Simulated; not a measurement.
# GeMn3N, PBE: a self-consistent calculation at fixed positions

Program: an electronic-structure code (development build), plane waves with its own PAW datasets. The cell is a known structure type with other elements put in, at an estimated volume. It was generated, and needn't be a real material.

## Input

Lengths are in Å, energies in eV and positions fractional. Keys for the starting density, mixing and convergence are left out.

```yaml
crystal:
  lattice:
    - [3.950303, 0.0, 0.0]
    - [0.0, 3.950303, 0.0]
    - [0.0, 0.0, 3.950303]
  atoms:
    - { symbol: Ge, position: [0.0, 0.0, 0.0] }
    - { symbol: Mn, position: [0.0, 0.5, 0.5] }
    - { symbol: Mn, position: [0.5, 0.0, 0.5] }
    - { symbol: Mn, position: [0.5, 0.5, 0.0] }
    - { symbol: "N", position: [0.5, 0.5, 0.5] }
kpoints:
  mp_grid: { grid: [5, 5, 5], shift: [0.5, 0.5, 0.5] }
magnetization:
  spin_polarized: false
scf:
  occupations: { method: gaussian, width: 0.0231 }
  lower_state_search: "off"
hamiltonian:
  pseudopotentials: { kind: paw }
  xc: pbe
basis:
  ecutwfc: 420
```

## Result

- Free energy: -16375.4089 eV per cell, -3275.0818 eV per atom (its zero depends on the PAW datasets)
- Energy extrapolated to zero smearing: -16375.4078 eV per cell
- Valence electrons: 64
- k-points at the start of the run: 10
- Spin: not polarised

Electrons near each atom are the smooth valence density's integral over a sphere (radii in Å: Ge 1.40, Mn 1.40, N 1.02). The spheres may overlap, only waves up to 11 Å⁻¹ are summed, and the values aren't ionic charges.

| Atom | Electrons |
|---|---|
| Ge 1 | 12.86 |
| Mn 2 | 14.85 |
| Mn 3 | 14.85 |
| Mn 4 | 14.85 |
| N 5 | 5.10 |

Long-wave Fourier components of the smooth valence density, as its integral over the cell times exp(-iG·r), in electrons:

| h k l | d, Å | Re | Im |
|---|---|---|---|
| 0 0 1 | 3.950 | -4.84 | 0.00 |
| 0 1 0 | 3.950 | -4.84 | 0.00 |
| 1 0 0 | 3.950 | -4.84 | 0.00 |
| 0 1 1 | 2.793 | 2.38 | 0.00 |
| 0 1 -1 | 2.793 | 2.38 | 0.00 |
| 1 0 1 | 2.793 | 2.38 | 0.00 |
| 1 0 -1 | 2.793 | 2.38 | 0.00 |
| 1 1 0 | 2.793 | 2.38 | 0.00 |
| 1 -1 0 | 2.793 | 2.38 | 0.00 |
| 1 1 1 | 2.281 | 30.9 | 0.00 |
| 1 1 -1 | 2.281 | 30.9 | 0.00 |
| 1 -1 1 | 2.281 | 30.9 | 0.00 |
| 1 -1 -1 | 2.281 | 30.9 | 0.00 |
| 0 0 2 | 1.975 | 31.4 | 0.00 |

This state isn't known to be the ground state.
